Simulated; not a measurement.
# Sn4O8, a composed functional: a self-consistent calculation at fixed positions

Program: an electronic-structure code (development build), plane waves with its own PAW datasets. The cell is a known structure type with other elements put in, at an estimated volume, with no exact symmetry. It was generated, and needn't be a real material.

## Input

Lengths are in Å, energies in eV and positions fractional. Keys for the starting density, mixing and convergence are left out.

```yaml
crystal:
  lattice:
    - [4.87666654, 0.06999006, 0.14773275]
    - [0.06999006, 4.85250922, 0.19051953]
    - [0.19871222, 0.25626333, 6.64371008]
  atoms:
    - { symbol: Sn, position: [0.00077, 0.016757, 0.999097] }
    - { symbol: Sn, position: [0.010725, 0.988401, 0.50855] }
    - { symbol: Sn, position: [0.516484, 0.51445, 0.269184] }
    - { symbol: Sn, position: [0.505296, 0.50704, 0.745711] }
    - { symbol: O, position: [0.306507, 0.318662, 0.974623] }
    - { symbol: O, position: [0.315437, 0.29739, 0.494213] }
    - { symbol: O, position: [0.234242, 0.808655, 0.256334] }
    - { symbol: O, position: [0.201275, 0.817606, 0.760917] }
    - { symbol: O, position: [0.738701, 0.701997, 0.990135] }
    - { symbol: O, position: [0.697019, 0.690512, 0.482225] }
    - { symbol: O, position: [0.825962, 0.200948, 0.249765] }
    - { symbol: O, position: [0.802958, 0.184558, 0.73612] }
kpoints:
  mp_grid: { grid: [4, 4, 3], shift: [0.5, 0.5, 0.0] }
magnetization:
  spin_polarized: false
scf:
  occupations: { method: fermi_dirac }
  lower_state_search: "off"
hamiltonian:
  pseudopotentials: { kind: paw }
  xc: { exchange: rpbe, correlation: pbe }
basis:
  ecutwfc: 420
```

## Result

- Free energy: -28682.4216 eV per cell, -2390.2018 eV per atom (its zero depends on the PAW datasets)
- Energy extrapolated to zero smearing: -28682.4211 eV per cell
- Valence electrons: 104
- k-points at the start of the run: 24
- Spin: not polarised

Electrons near each atom are the smooth valence density's integral over a sphere (radii in Å: Sn 1.40, O 0.95). The spheres may overlap, only waves up to 11 Å⁻¹ are summed, and the values aren't ionic charges.

| Atom | Electrons |
|---|---|
| Sn 1 | 12.44 |
| Sn 2 | 12.40 |
| Sn 3 | 12.67 |
| Sn 4 | 12.51 |
| O 5 | 5.71 |
| O 6 | 5.72 |
| O 7 | 5.72 |
| O 8 | 5.74 |
| O 9 | 5.66 |
| O 10 | 5.76 |
| O 11 | 5.70 |
| O 12 | 5.73 |

Long-wave Fourier components of the smooth valence density, as its integral over the cell times exp(-iG·r), in electrons:

| h k l | d, Å | Re | Im |
|---|---|---|---|
| 0 0 1 | 6.620 | -2.08 | 1.17 |
| 1 0 0 | 4.869 | 0.24 | 0.49 |
| 0 1 0 | 4.840 | 0.51 | 1.03 |
| 0 1 1 | 4.058 | 2.19 | 0.25 |
| 1 0 1 | 4.037 | 4.09 | 0.96 |
| 1 0 -1 | 3.817 | 1.96 | -0.59 |
| 0 1 -1 | 3.772 | -0.14 | -1.84 |
| 1 1 0 | 3.477 | 39.1 | -3.94 |
| 1 -1 0 | 3.390 | 39.1 | -0.54 |
| 0 0 2 | 3.310 | -0.08 | 4.49 |
| 1 1 1 | 3.209 | -5.58 | 1.39 |
| 1 -1 -1 | 3.033 | -2.04 | 0.15 |
| 1 -1 1 | 3.002 | -0.09 | 2.99 |
| 1 1 -1 | 2.962 | 1.30 | 0.22 |

This state isn't known to be the ground state.
